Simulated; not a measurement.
# CsTeAg5SSe, PBE: a self-consistent calculation at fixed positions

Program: an electronic-structure code (development build), plane waves with its own PAW datasets. The cell is a crystal's, with a point defect. It was generated, and needn't be a real material.

## Input

Lengths are in Å, energies in eV and positions fractional. Keys for the starting density, mixing and convergence are left out.

```yaml
crystal:
  lattice:
    - [4.297003, -0.007453, 0.01221]
    - [-0.007453, 4.334233, -0.024657]
    - [0.031822, -0.064262, 11.321614]
  atoms:
    - { symbol: Cs, position: [0.486392, 0.491506, 0.525195] }
    - { symbol: Te, position: [0.474111, 0.39687, 0.997586] }
    - { symbol: Ag, position: [0.987421, 0.055269, 0.009702] }
    - { symbol: Ag, position: [0.020919, 0.535836, 0.201859] }
    - { symbol: Ag, position: [0.484346, 0.976386, 0.205389] }
    - { symbol: Ag, position: [0.01018, 0.448591, 0.793335] }
    - { symbol: Ag, position: [0.502907, 0.957493, 0.801267] }
    - { symbol: S, position: [0.104124, 0.986698, 0.332767] }
    - { symbol: Se, position: [0.062123, 0.017807, 0.672671] }
kpoints:
  mp_grid: { grid: [4, 4, 2], shift: [0.0, 0.5, 0.0] }
magnetization:
  spin_polarized: true
scf:
  occupations: { method: fermi_dirac }
hamiltonian:
  pseudopotentials: { kind: paw }
  xc: pbe
total_charge: 1
basis:
  ecutwfc: 420
```

## Result

- Free energy: -56986.3942 eV per cell, -6331.8216 eV per atom (its zero depends on the PAW datasets)
- Energy extrapolated to zero smearing: -56986.3314 eV per cell
- Valence electrons: 141
- k-points at the start of the run: 16
- Spin: collinear, with every site's spin moment under 0.01 μB

Electrons near each atom are the smooth valence density's integral over a sphere (radii in Å: Cs 1.40, Te 1.40, Ag 1.40, S 1.32, Se 1.40). The spheres may overlap, only waves up to 11 Å⁻¹ are summed, and the values aren't ionic charges.

| Atom | Electrons |
|---|---|
| Cs 1 | 6.69 |
| Te 2 | 14.07 |
| Ag 3 | 18.05 |
| Ag 4 | 17.96 |
| Ag 5 | 18.15 |
| Ag 6 | 18.10 |
| Ag 7 | 18.05 |
| S 8 | 5.34 |
| Se 9 | 15.17 |

Long-wave Fourier components of the smooth valence density, as its integral over the cell times exp(-iG·r), in electrons:

| h k l | d, Å | Re | Im |
|---|---|---|---|
| 0 0 1 | 11.321 | 36.7 | 9.11 |
| 0 0 2 | 5.660 | -30.0 | -10.9 |
| 0 1 0 | 4.334 | 17.3 | -9.00 |
| 1 0 0 | 4.297 | 13.6 | -12.8 |
| 0 1 -1 | 4.063 | -5.39 | -15.7 |
| 0 1 1 | 4.032 | 9.69 | -3.87 |
| 1 0 1 | 4.025 | 0.44 | 8.21 |
| 1 0 -1 | 4.010 | 0.83 | -4.32 |
| 0 0 3 | 3.774 | -7.33 | -1.12 |
| 0 1 -2 | 3.460 | -8.48 | -8.08 |
| 1 0 2 | 3.432 | -11.5 | -3.46 |
| 0 1 2 | 3.422 | -5.97 | -19.8 |
| 1 0 -2 | 3.413 | -4.62 | 15.0 |
| 1 -1 0 | 3.057 | -13.9 | 4.00 |

This state isn't known to be the ground state.
